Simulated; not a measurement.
# STh, PBE: a self-consistent calculation at fixed positions

Program: an electronic-structure code (development build), plane waves with its own PAW datasets. The cell is a known structure type with other elements put in, at an estimated volume. It was generated, and needn't be a real material.

## Input

Lengths are in Å, energies in eV and positions fractional. Keys for the starting density, mixing and convergence are left out.

```yaml
crystal:
  lattice:
    - [0.0, 2.832264, 2.832264]
    - [2.832264, 0.0, 2.832264]
    - [2.832264, 2.832264, 0.0]
  atoms:
    - { symbol: S, position: [0.5, 0.5, 0.5] }
    - { symbol: Th, position: [0.0, 0.0, 0.0] }
kpoints:
  mp_grid: { grid: [6, 6, 6], shift: [0.0, 0.0, 0.0] }
magnetization:
  spin_polarized: false
scf:
  occupations: { method: cold, width: 0.1176 }
  lower_state_search: "off"
hamiltonian:
  pseudopotentials: { kind: paw }
  xc: pbe
basis:
  ecutwfc: 420
```

## Result

- Free energy: -14139.3667 eV per cell, -7069.6833 eV per atom (its zero depends on the PAW datasets)
- Energy extrapolated to zero smearing: -14139.3645 eV per cell
- Valence electrons: 18
- k-points at the start of the run: 16
- Spin: not polarised

Electrons near each atom are the smooth valence density's integral over a sphere (radii in Å: S 1.32, Th 1.40). The spheres may overlap, only waves up to 11 Å⁻¹ are summed, and the values aren't ionic charges.

| Atom | Electrons |
|---|---|
| S 1 | 5.62 |
| Th 2 | 8.66 |

Long-wave Fourier components of the smooth valence density, as its integral over the cell times exp(-iG·r), in electrons:

| h k l | d, Å | Re | Im |
|---|---|---|---|
| 0 0 1 | 3.270 | 1.50 | 0.00 |
| 0 1 0 | 3.270 | 1.50 | 0.00 |
| 1 0 0 | 3.270 | 1.50 | 0.00 |
| 1 1 1 | 3.270 | 1.50 | 0.00 |
| 0 1 1 | 2.832 | 5.72 | 0.00 |
| 1 0 1 | 2.832 | 5.72 | 0.00 |
| 1 1 0 | 2.832 | 5.72 | 0.00 |
| 0 1 -1 | 2.003 | 1.89 | 0.00 |
| 1 0 -1 | 2.003 | 1.89 | 0.00 |
| 1 1 2 | 2.003 | 1.89 | 0.00 |
| 1 2 1 | 2.003 | 1.89 | 0.00 |
| 1 -1 0 | 2.003 | 1.89 | 0.00 |
| 2 1 1 | 2.003 | 1.89 | 0.00 |
| 0 1 2 | 1.708 | 0.04 | 0.00 |

This state isn't known to be the ground state.
